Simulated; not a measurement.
# Cu2K2As2, r2SCAN: a self-consistent calculation at fixed positions

Program: an electronic-structure code (development build), plane waves with its own PAW datasets. The cell is a known structure type with other elements put in, then strained and with its atoms displaced. It was generated, and needn't be a real material.

## Input

Lengths are in Å, energies in eV and positions fractional. Keys for the starting density, mixing and convergence are left out.

```yaml
crystal:
  lattice:
    - [1.981937, 3.718152, -0.028876]
    - [-2.098706, 3.785569, 0.013763]
    - [-0.095125, -0.019466, 9.913012]
  atoms:
    - { symbol: Cu, position: [0.319909, 0.33485, 0.751397] }
    - { symbol: Cu, position: [0.670349, 0.662579, 0.250842] }
    - { symbol: K, position: [0.007267, 0.015027, 0.001073] }
    - { symbol: K, position: [0.994814, 0.008044, 0.500099] }
    - { symbol: As, position: [0.344818, 0.328444, 0.249842] }
    - { symbol: As, position: [0.65525, 0.681739, 0.74672] }
kpoints:
  mp_grid: { grid: [5, 5, 2], shift: [0.0, 0.0, 0.5] }
magnetization:
  spin_polarized: true
  magnetic_field: -54.37
scf:
  occupations: { method: fermi_dirac }
hamiltonian:
  pseudopotentials: { kind: paw }
  xc: r2scan
basis:
  ecutwfc: 500
```

## Result

- Free energy: -26078.3533 eV per cell, -4346.3922 eV per atom (its zero depends on the PAW datasets)
- Energy extrapolated to zero smearing: -26078.2955 eV per cell
- Valence electrons: 86
- k-points at the start of the run: 25
- Spin: collinear
- Total spin moment of the cell: about -0.4 μB

Electrons near each atom are the smooth valence density's integral over a sphere (radii in Å: Cu 1.40, K 1.40, As 1.40). The spheres may overlap, only waves up to 11 Å⁻¹ are summed, and the values aren't ionic charges. The spin moments are the program's own, from other spheres that don't overlap.

| Atom | Electrons | Spin moment, μB |
|---|---|---|
| Cu 1 | 18.52 | -0.04 |
| Cu 2 | 18.51 | -0.04 |
| K 3 | 7.85 | -0.01 |
| K 4 | 7.85 | -0.01 |
| As 5 | 14.08 | -0.06 |
| As 6 | 14.09 | -0.05 |

Long-wave Fourier components of the smooth valence density, as its integral over the cell times exp(-iG·r), in electrons:

| h k l | d, Å | Re | Im |
|---|---|---|---|
| 0 0 1 | 9.911 | -0.22 | -0.06 |
| 0 0 2 | 4.956 | -45.9 | -0.18 |
| 1 1 0 | 3.750 | -16.2 | -1.23 |
| 0 1 0 | 3.632 | -14.5 | -0.66 |
| 1 0 0 | 3.536 | -15.0 | -0.50 |
| 1 1 -1 | 3.513 | 6.95 | 1.37 |
| 1 1 1 | 3.502 | -6.92 | -1.98 |
| 0 1 1 | 3.428 | 6.78 | 0.17 |
| 0 1 -1 | 3.393 | -6.71 | -1.45 |
| 1 0 -1 | 3.351 | -9.18 | -1.63 |
| 1 0 1 | 3.310 | 9.38 | -0.01 |
| 0 0 3 | 3.304 | 0.46 | -0.07 |
| 1 1 -2 | 2.997 | 35.8 | -0.45 |
| 1 1 2 | 2.984 | 34.8 | -0.58 |

This state isn't known to be the ground state.
